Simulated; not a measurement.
# Se4Ag4Bi4, a composed functional: a self-consistent calculation at fixed positions

Program: an electronic-structure code (development build), plane waves with its own PAW datasets. The cell is a known structure type with other elements put in, then strained and with its atoms displaced. It was generated, and needn't be a real material.

## Input

Lengths are in Å, energies in eV and positions fractional. Keys for the starting density, mixing and convergence are left out.

```yaml
crystal:
  lattice:
    - [7.488275, -0.00401, -0.009959]
    - [-0.002488, 4.686696, 0.026405]
    - [-0.011577, 0.049479, 8.532859]
  atoms:
    - { symbol: Se, position: [0.322877, 0.260568, 0.106009] }
    - { symbol: Se, position: [0.193931, 0.74354, 0.606925] }
    - { symbol: Se, position: [0.817246, 0.239369, 0.401451] }
    - { symbol: Se, position: [0.698845, 0.750588, 0.89756] }
    - { symbol: Ag, position: [0.679185, 0.245405, 0.081091] }
    - { symbol: Ag, position: [0.835968, 0.748578, 0.586717] }
    - { symbol: Ag, position: [0.172149, 0.251342, 0.414078] }
    - { symbol: Ag, position: [0.324373, 0.763902, 0.908505] }
    - { symbol: Bi, position: [0.504943, 0.257657, 0.671004] }
    - { symbol: Bi, position: [0.004476, 0.743822, 0.179518] }
    - { symbol: Bi, position: [0.997415, 0.244834, 0.811893] }
    - { symbol: Bi, position: [0.49023, 0.749843, 0.31774] }
kpoints:
  mp_grid: { grid: [3, 4, 2], shift: [0.5, 0.5, 0.5] }
magnetization:
  spin_polarized: false
scf:
  occupations: { method: methfessel_paxton, width: 0.0475 }
  lower_state_search: "off"
hamiltonian:
  pseudopotentials: { kind: paw }
  xc: { exchange: rpbe, correlation: pbe }
basis:
  ecutwfc: 420
```

## Result

- Free energy: -101941.3991 eV per cell, -8495.1166 eV per atom (its zero depends on the PAW datasets)
- Energy extrapolated to zero smearing: -101941.3992 eV per cell
- Valence electrons: 200
- k-points at the start of the run: 12
- Spin: not polarised

Electrons near each atom are the smooth valence density's integral over a sphere (radii in Å: Se 1.40, Ag 1.40, Bi 1.40). The spheres may overlap, only waves up to 11 Å⁻¹ are summed, and the values aren't ionic charges.

| Atom | Electrons |
|---|---|
| Se 1 | 14.88 |
| Se 2 | 14.90 |
| Se 3 | 14.89 |
| Se 4 | 14.88 |
| Ag 5 | 17.96 |
| Ag 6 | 17.98 |
| Ag 7 | 17.97 |
| Ag 8 | 17.94 |
| Bi 9 | 12.60 |
| Bi 10 | 12.60 |
| Bi 11 | 12.61 |
| Bi 12 | 12.60 |

Long-wave Fourier components of the smooth valence density, as its integral over the cell times exp(-iG·r), in electrons:

| h k l | d, Å | Re | Im |
|---|---|---|---|
| 0 0 1 | 8.532 | -1.27 | 1.32 |
| 1 0 0 | 7.488 | 1.80 | -0.45 |
| 1 0 -1 | 5.636 | -22.0 | 0.43 |
| 1 0 1 | 5.621 | -24.3 | 3.05 |
| 0 1 0 | 4.686 | 0.46 | 0.00 |
| 0 0 2 | 4.266 | 15.7 | -1.32 |
| 0 1 1 | 4.128 | -24.0 | 1.71 |
| 0 1 -1 | 4.088 | 26.0 | 0.75 |
| 1 -1 0 | 3.974 | -2.12 | 0.12 |
| 1 1 0 | 3.971 | 2.25 | 2.41 |
| 2 0 0 | 3.744 | -29.1 | 5.11 |
| 1 0 -2 | 3.711 | -2.11 | 2.18 |
| 1 0 2 | 3.703 | 1.32 | 4.31 |
| 1 -1 -1 | 3.618 | -9.59 | -1.58 |

This state isn't known to be the ground state.
